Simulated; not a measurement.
# TbIn3, PBE: a self-consistent calculation at fixed positions

Program: an electronic-structure code (development build), plane waves with its own PAW datasets. The cell is a known structure type with other elements put in, then strained and with its atoms displaced. It was generated, and needn't be a real material.

## Input

Lengths are in Å, energies in eV and positions fractional. Keys for the starting density, mixing and convergence are left out.

```yaml
crystal:
  lattice:
    - [-0.081812, 4.608585, -0.038557]
    - [4.707082, -0.081812, -0.038003]
    - [2.354882, 2.306249, -5.162591]
  atoms:
    - { symbol: Tb, position: [0.531858, 0.566612, 0.945118] }
    - { symbol: In, position: [0.075255, 0.018333, 0.974526] }
    - { symbol: In, position: [0.710897, 0.275121, 0.564052] }
    - { symbol: In, position: [0.291362, 0.7677, 0.469248] }
kpoints:
  mp_grid: { grid: [4, 4, 4], shift: [0.0, 0.5, 0.5] }
magnetization:
  spin_polarized: false
scf:
  occupations: { method: fermi_dirac }
  lower_state_search: "off"
hamiltonian:
  pseudopotentials: { kind: paw }
  xc: pbe
basis:
  ecutwfc: 420
```

## Result

- Free energy: -26733.0356 eV per cell, -6683.2589 eV per atom (its zero depends on the PAW datasets)
- Energy extrapolated to zero smearing: -26732.5921 eV per cell
- Valence electrons: 58
- k-points at the start of the run: 32
- Spin: not polarised

Electrons near each atom are the smooth valence density's integral over a sphere (radii in Å: Tb 1.40, In 1.40). The spheres may overlap, only waves up to 11 Å⁻¹ are summed, and the values aren't ionic charges.

| Atom | Electrons |
|---|---|
| Tb 1 | 16.88 |
| In 2 | 11.47 |
| In 3 | 11.48 |
| In 4 | 11.40 |

Long-wave Fourier components of the smooth valence density, as its integral over the cell times exp(-iG·r), in electrons:

| h k l | d, Å | Re | Im |
|---|---|---|---|
| 0 0 1 | 5.123 | 5.03 | 9.08 |
| 0 1 1 | 4.303 | 1.25 | 0.02 |
| 0 1 0 | 4.248 | -3.95 | 4.84 |
| 1 0 1 | 4.228 | -5.89 | -4.98 |
| 1 0 0 | 4.174 | -10.2 | -1.46 |
| 1 -1 0 | 3.351 | 4.19 | -2.17 |
| 1 1 1 | 3.235 | 3.52 | -2.71 |
| 1 -1 1 | 2.805 | 30.4 | 4.81 |
| 1 -1 -1 | 2.804 | 28.6 | -2.17 |
| 0 1 2 | 2.786 | -11.4 | 1.25 |
| 1 0 2 | 2.766 | 1.88 | -7.23 |
| 1 1 2 | 2.765 | 29.8 | -5.54 |
| 0 1 -1 | 2.742 | -4.95 | 5.76 |
| 1 0 -1 | 2.721 | 3.44 | 2.25 |

This state isn't known to be the ground state.
